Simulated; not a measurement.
# LaFeO2, r2SCAN: a self-consistent calculation at fixed positions

Program: an electronic-structure code (development build), plane waves with its own PAW datasets. The cell is a known structure type with other elements put in, then strained and with its atoms displaced. It was generated, and needn't be a real material.

## Input

Lengths are in Å, energies in eV and positions fractional. Keys for the starting density, mixing and convergence are left out.

```yaml
crystal:
  lattice:
    - [4.004451, 0.056243, 0.039418]
    - [0.056243, 4.184652, -0.08304]
    - [0.033983, -0.07159, 3.450403]
  atoms:
    - { symbol: La, position: [0.51414, 0.48723, 0.539345], spin: 0.0 }
    - { symbol: Fe, position: [0.983539, 0.008126, 0.067038], spin: 4.0 }
    - { symbol: O, position: [0.451647, 0.957307, 0.078244], spin: 0.0 }
    - { symbol: O, position: [0.99718, 0.513147, 0.008971], spin: 0.0 }
kpoints:
  mp_grid: { grid: [5, 4, 5], shift: [0.5, 0.5, 0.5] }
magnetization:
  spin_polarized: true
scf:
  occupations: { method: gaussian, width: 0.0933 }
hamiltonian:
  pseudopotentials: { kind: paw }
  xc: r2scan
basis:
  ecutwfc: 500
```

## Result

- Free energy: -11891.5946 eV per cell, -2972.8986 eV per atom (its zero depends on the PAW datasets)
- Energy extrapolated to zero smearing: -11891.5924 eV per cell
- Valence electrons: 39
- k-points at the start of the run: 50
- Spin: collinear
- Total spin moment of the cell: about 3.2 μB

Electrons near each atom are the smooth valence density's integral over a sphere (radii in Å: La 1.40, Fe 1.40, O 0.95). The spheres may overlap, only waves up to 11 Å⁻¹ are summed, and the values aren't ionic charges. The spin moments are the program's own, from other spheres that don't overlap.

| Atom | Electrons | Spin moment, μB |
|---|---|---|
| La 1 | 8.17 | -0.06 |
| Fe 2 | 15.71 | 2.94 |
| O 3 | 5.72 | 0.10 |
| O 4 | 5.70 | 0.07 |

Long-wave Fourier components of the smooth valence density, as its integral over the cell times exp(-iG·r), in electrons:

| h k l | d, Å | Re | Im |
|---|---|---|---|
| 0 1 0 | 4.181 | 6.82 | 0.65 |
| 1 0 0 | 4.003 | 7.32 | 0.45 |
| 0 0 1 | 3.448 | 15.4 | -6.34 |
| 1 1 0 | 2.933 | 6.97 | -1.58 |
| 1 -1 0 | 2.852 | 5.76 | 0.54 |
| 0 1 -1 | 2.715 | 11.9 | 7.98 |
| 1 0 1 | 2.639 | 13.0 | -3.73 |
| 0 1 1 | 2.608 | 12.1 | -5.56 |
| 1 0 -1 | 2.586 | 13.1 | 3.02 |
| 1 1 -1 | 2.249 | 0.99 | 0.70 |
| 1 -1 1 | 2.245 | 0.40 | -0.22 |
| 1 1 1 | 2.219 | -0.27 | -2.73 |
| 1 -1 -1 | 2.153 | -0.50 | 2.52 |
| 0 2 0 | 2.090 | 16.4 | 0.45 |

This state isn't known to be the ground state.
